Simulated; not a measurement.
# Bi2Ba2Ag2, PBE: a self-consistent calculation at fixed positions

Program: an electronic-structure code (development build), plane waves with its own PAW datasets. The cell is disordered. It was generated, and needn't be a real material.

## Input

Lengths are in Å, energies in eV and positions fractional. Keys for the starting density, mixing and convergence are left out.

```yaml
crystal:
  lattice:
    - [5.103033, -0.527259, 0.021279]
    - [0.804941, 5.819706, 1.076236]
    - [0.761966, 0.189656, 7.167879]
  atoms:
    - { symbol: Bi, position: [0.140969, 0.261086, 0.781868] }
    - { symbol: Bi, position: [0.120935, 0.598935, 0.029668] }
    - { symbol: Ba, position: [0.446764, 0.627264, 0.400508] }
    - { symbol: Ba, position: [0.656683, 0.892926, 0.78553] }
    - { symbol: Ag, position: [0.427506, 0.168858, 0.136188] }
    - { symbol: Ag, position: [0.958109, 0.254732, 0.392981] }
kpoints:
  mp_grid: { grid: [4, 3, 3], shift: [0.0, 0.5, 0.5] }
magnetization:
  spin_polarized: false
scf:
  occupations: { method: fermi_dirac }
  lower_state_search: "off"
hamiltonian:
  pseudopotentials: { kind: paw }
  xc: pbe
basis:
  ecutwfc: 420
```

## Result

- Free energy: -51874.1149 eV per cell, -8645.6858 eV per atom (its zero depends on the PAW datasets)
- Energy extrapolated to zero smearing: -51874.0709 eV per cell
- Valence electrons: 88
- k-points at the start of the run: 19
- Spin: not polarised

Electrons near each atom are the smooth valence density's integral over a sphere (radii in Å: Bi 1.40, Ba 1.40, Ag 1.40). The spheres may overlap, only waves up to 11 Å⁻¹ are summed, and the values aren't ionic charges.

| Atom | Electrons |
|---|---|
| Bi 1 | 12.93 |
| Bi 2 | 12.94 |
| Ba 3 | 7.38 |
| Ba 4 | 7.41 |
| Ag 5 | 17.97 |
| Ag 6 | 17.97 |

Long-wave Fourier components of the smooth valence density, as the integral over the cell of the density times exp(-iG·r), in electrons:

| h k l | d, Å | Re | Im |
|---|---|---|---|
| 0 0 1 | 6.999 | 8.77 | -10.6 |
| 0 1 0 | 5.827 | -2.56 | -27.4 |
| 1 0 0 | 5.101 | 7.31 | -16.8 |
| 0 1 1 | 5.048 | -8.45 | 7.89 |
| 1 0 1 | 4.337 | -9.59 | -7.44 |
| 0 1 -1 | 4.066 | 9.70 | 3.20 |
| 1 0 -1 | 3.937 | -6.99 | -19.5 |
| 1 1 0 | 3.861 | -18.9 | -2.54 |
| 1 -1 0 | 3.816 | -5.17 | 16.8 |
| 1 1 1 | 3.748 | -16.2 | 19.2 |
| 0 0 2 | 3.500 | -1.38 | 6.05 |
| 1 -1 -1 | 3.447 | 3.64 | -29.7 |
| 0 1 2 | 3.336 | -8.06 | 4.31 |
| 1 -1 1 | 3.261 | -15.2 | -8.44 |

This state isn't known to be the ground state.
